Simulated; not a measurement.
# F2Cs2, a composed functional: a self-consistent calculation at fixed positions

Program: an electronic-structure code (development build), plane waves with its own PAW datasets. The cell is a known structure type with other elements put in, at an estimated volume. It was generated, and needn't be a real material.

## Input

Lengths are in Å, energies in eV and positions fractional. Keys for the starting density, mixing and convergence are left out.

```yaml
crystal:
  lattice:
    - [2.046472, 3.544588, 0.0]
    - [-2.046472, 3.544588, 0.0]
    - [0.0, 0.0, 7.153163]
  atoms:
    - { symbol: F, position: [0.0, 0.0, 0.0] }
    - { symbol: F, position: [0.0, 0.0, 0.5] }
    - { symbol: Cs, position: [0.33333, 0.33334, 0.25] }
    - { symbol: Cs, position: [0.66666, 0.66667, 0.75] }
kpoints:
  mp_grid: { grid: [5, 5, 3], shift: [0.0, 0.0, 0.5] }
magnetization:
  spin_polarized: false
scf:
  occupations: { method: fermi_dirac }
  lower_state_search: "off"
hamiltonian:
  pseudopotentials: { kind: paw }
  xc: { exchange: { b88: 0.49, slater: 0.51 }, correlation: lda }
basis:
  ecutwfc: 420
```

## Result

- Free energy: -12874.5870 eV per cell, -3218.6467 eV per atom (its zero depends on the PAW datasets)
- Energy extrapolated to zero smearing: -12874.5870 eV per cell
- Valence electrons: 32
- k-points at the start of the run: 10
- Spin: not polarised

Electrons near each atom are the smooth valence density's integral over a sphere (radii in Å: F 0.96, Cs 1.40). The spheres may overlap, only waves up to 11 Å⁻¹ are summed, and the values aren't ionic charges.

| Atom | Electrons |
|---|---|
| F 1 | 6.67 |
| F 2 | 6.67 |
| Cs 3 | 6.71 |
| Cs 4 | 6.71 |

Long-wave Fourier components of the smooth valence density, as the integral over the cell of the density times exp(-iG·r), in electrons:

| h k l | d, Å | Re | Im |
|---|---|---|---|
| 0 0 2 | 3.577 | 4.02 | 0.00 |
| 1 1 0 | 3.545 | 8.12 | 0.00 |
| 0 1 0 | 3.545 | 8.12 | 0.00 |
| 1 0 0 | 3.545 | 8.12 | 0.00 |
| 1 1 1 | 3.176 | 5.88 | 0.00 |
| 1 1 -1 | 3.176 | -5.88 | 0.00 |
| 0 1 1 | 3.176 | -5.88 | 0.00 |
| 0 1 -1 | 3.176 | 5.88 | 0.00 |
| 1 0 1 | 3.176 | -5.88 | 0.00 |
| 1 0 -1 | 3.176 | 5.88 | 0.00 |
| 0 1 2 | 2.518 | 11.9 | 0.00 |
| 0 1 -2 | 2.518 | 11.9 | 0.00 |
| 1 0 2 | 2.518 | 11.9 | 0.00 |
| 1 0 -2 | 2.518 | 11.9 | 0.00 |

This state isn't known to be the ground state.
